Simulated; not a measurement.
# Ge2Ru2Yb, PBE +U with spin-orbit coupling: a self-consistent calculation at fixed positions

Program: an electronic-structure code (development build), plane waves with its own PAW datasets. The cell matches entry 1538038 of the Crystallography Open Database, at 1.046 times its volume per atom.

## Input

Lengths are in Å, energies in eV and positions fractional. Keys for the starting density, mixing and convergence are left out.

```yaml
crystal:
  lattice:
    - [0.0, 4.266337, 0.0]
    - [4.266337, 0.0, 0.0]
    - [2.133168, 2.133168, -4.955061]
  atoms:
    - { symbol: Ge, position: [0.375, 0.375, 0.25] }
    - { symbol: Ge, position: [0.625, 0.625, 0.75] }
    - { symbol: Ru, position: [0.75, 0.25, 0.5], spin: 2, spin_axis: [0.36771, 0.36771, -0.85415] }
    - { symbol: Ru, position: [0.25, 0.75, 0.5], spin: 2, spin_axis: [0.36771, 0.36771, -0.85415] }
    - { symbol: Yb, position: [0.0, 0.0, 0.0], spin: 1, spin_axis: [0.36771, 0.36771, -0.85415] }
kpoints:
  mp_grid: { grid: [5, 5, 4], shift: [0.5, 0.5, 0.5] }
magnetization:
  noncollinear: true
  spin_orbit: true
scf:
  occupations: { method: fermi_dirac }
hamiltonian:
  pseudopotentials: { kind: paw_fr }
  xc: pbe
  hubbard:
    projectors: all-electron-ortho-atomic
    sites:
      - { species: Ru, l: d, u_eff: 3.91 }
      - { species: Yb, l: f, u_eff: 6.96 }
basis:
  ecutwfc: 420
```

## Result

- Free energy: -34156.4956 eV per cell, -6831.2991 eV per atom (its zero depends on the PAW datasets)
- Energy extrapolated to zero smearing: -34156.4552 eV per cell
- Valence electrons: 84
- k-points at the start of the run: 30
- Spin: spinor wavefunctions, with every site's spin moment under 0.01 μB

Electrons near each atom are the smooth valence density's integral over a sphere (radii in Å: Ge 1.40, Ru 1.40, Yb 1.40). The spheres may overlap, only waves up to 11 Å⁻¹ are summed, and the values aren't ionic charges.

| Atom | Electrons |
|---|---|
| Ge 1 | 13.40 |
| Ge 2 | 13.40 |
| Ru 3 | 15.39 |
| Ru 4 | 15.39 |
| Yb 5 | 22.05 |

Eigenvalues of the Hubbard occupation matrices (spin and orbital together):

- Ru 3 4d: 0.65 0.65 0.74 0.74 0.77 0.77 0.83 0.83 0.84 0.84
- Ru 4 4d: 0.65 0.65 0.74 0.74 0.77 0.77 0.83 0.83 0.84 0.84
- Yb 5 4f: 0.99 0.99 0.99 0.99 0.99 0.99 0.99 0.99 1.00 1.00 1.00 1.00 1.00 1.00

Long-wave Fourier components of the smooth valence density, as its integral over the cell times exp(-iG·r), in electrons:

| h k l | d, Å | Re | Im |
|---|---|---|---|
| 0 0 1 | 4.955 | -6.12 | 0.00 |
| 0 1 0 | 3.919 | 3.27 | 0.00 |
| 1 0 0 | 3.919 | 3.27 | 0.00 |
| 0 1 1 | 3.919 | 3.27 | 0.00 |
| 1 0 1 | 3.919 | 3.27 | 0.00 |
| 1 -1 0 | 3.017 | 16.4 | 0.00 |
| 1 1 1 | 3.017 | 16.4 | 0.00 |
| 0 1 -1 | 2.612 | 27.6 | 0.00 |
| 1 0 -1 | 2.612 | 27.6 | 0.00 |
| 0 1 2 | 2.612 | 27.6 | 0.00 |
| 1 0 2 | 2.612 | 27.6 | 0.00 |
| 1 1 0 | 2.577 | 31.6 | 0.00 |
| 1 -1 1 | 2.577 | 31.6 | 0.00 |
| 1 -1 -1 | 2.577 | 31.6 | 0.00 |

This state isn't known to be the ground state.
